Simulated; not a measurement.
# Ge2SiLu4, HSE06: a self-consistent calculation at fixed positions

Program: an electronic-structure code (development build), plane waves with its own PAW datasets. The cell is a known structure type with other elements put in, at an estimated volume. It was generated, and needn't be a real material.

## Input

Lengths are in Å, energies in eV and positions fractional. Keys for the starting density, mixing and convergence are left out.

```yaml
crystal:
  lattice:
    - [5.331982, 0.0, 0.0]
    - [-2.665991, 4.61764, 0.0]
    - [-2.665991, 1.539213, 7.299984]
  atoms:
    - { symbol: Ge, position: [0.40695, 0.59305, 0.22085] }
    - { symbol: Ge, position: [0.26645, 0.73355, 0.79935] }
    - { symbol: Si, position: [0.1244, 0.8756, 0.3732] }
    - { symbol: Lu, position: [0.836, 0.164, 0.508] }
    - { symbol: Lu, position: [0.7006, 0.2994, 0.1018] }
    - { symbol: Lu, position: [0.9967, 0.0033, 0.9901] }
    - { symbol: Lu, position: [0.541, 0.459, 0.623] }
kpoints:
  mp_grid: { grid: [2, 2, 2], shift: [0, 0, 0] }
magnetization:
  spin_polarized: false
scf:
  occupations: { method: fermi_dirac }
hamiltonian:
  pseudopotentials: { kind: paw }
  xc: hse06
basis:
  ecutwfc: 420
```

## Result

The hybrid ran on the mesh above. Its free energy and density were then corrected to a 4×4×3 mesh, by adding the change that a PBE run showed between the two meshes.

- Free energy: -68155.3177 eV per cell, -9736.4740 eV per atom (its zero depends on the PAW datasets)
- Valence electrons: 132
- k-points at the start of the run: 4
- Spin: not polarised

Electrons near each atom are the smooth valence density's integral over a sphere (radii in Å: Ge 1.40, Si 1.40, Lu 1.40). The spheres may overlap, only waves up to 11 Å⁻¹ are summed, and the values aren't ionic charges.

| Atom | Electrons |
|---|---|
| Ge 1 | 12.71 |
| Ge 2 | 12.55 |
| Si 3 | 2.99 |
| Lu 4 | 22.86 |
| Lu 5 | 22.87 |
| Lu 6 | 22.79 |
| Lu 7 | 22.75 |

Long-wave Fourier components of the smooth valence density, as its integral over the cell times exp(-iG·r), in electrons:

| h k l | d, Å | Re | Im |
|---|---|---|---|
| 0 0 1 | 7.300 | 6.02 | 2.12 |
| 0 1 0 | 4.518 | -4.28 | -23.3 |
| 1 0 0 | 4.518 | -4.28 | 23.3 |
| 1 -1 -1 | 4.518 | -4.28 | -23.3 |
| 0 1 1 | 4.255 | 5.13 | 7.65 |
| 1 0 -1 | 4.255 | 5.13 | -7.65 |
| 1 -1 0 | 4.255 | 5.13 | 7.65 |
| 0 0 2 | 3.650 | 24.6 | -32.4 |
| 0 1 -1 | 3.530 | 24.5 | 8.94 |
| 1 0 1 | 3.530 | 24.5 | -8.94 |
| 1 -1 -2 | 3.530 | 24.5 | 8.94 |
| 0 1 2 | 3.178 | 6.43 | -6.86 |
| 1 0 -2 | 3.178 | 6.43 | 6.86 |
| 1 -1 1 | 3.178 | 6.43 | -6.86 |

This state isn't known to be the ground state.
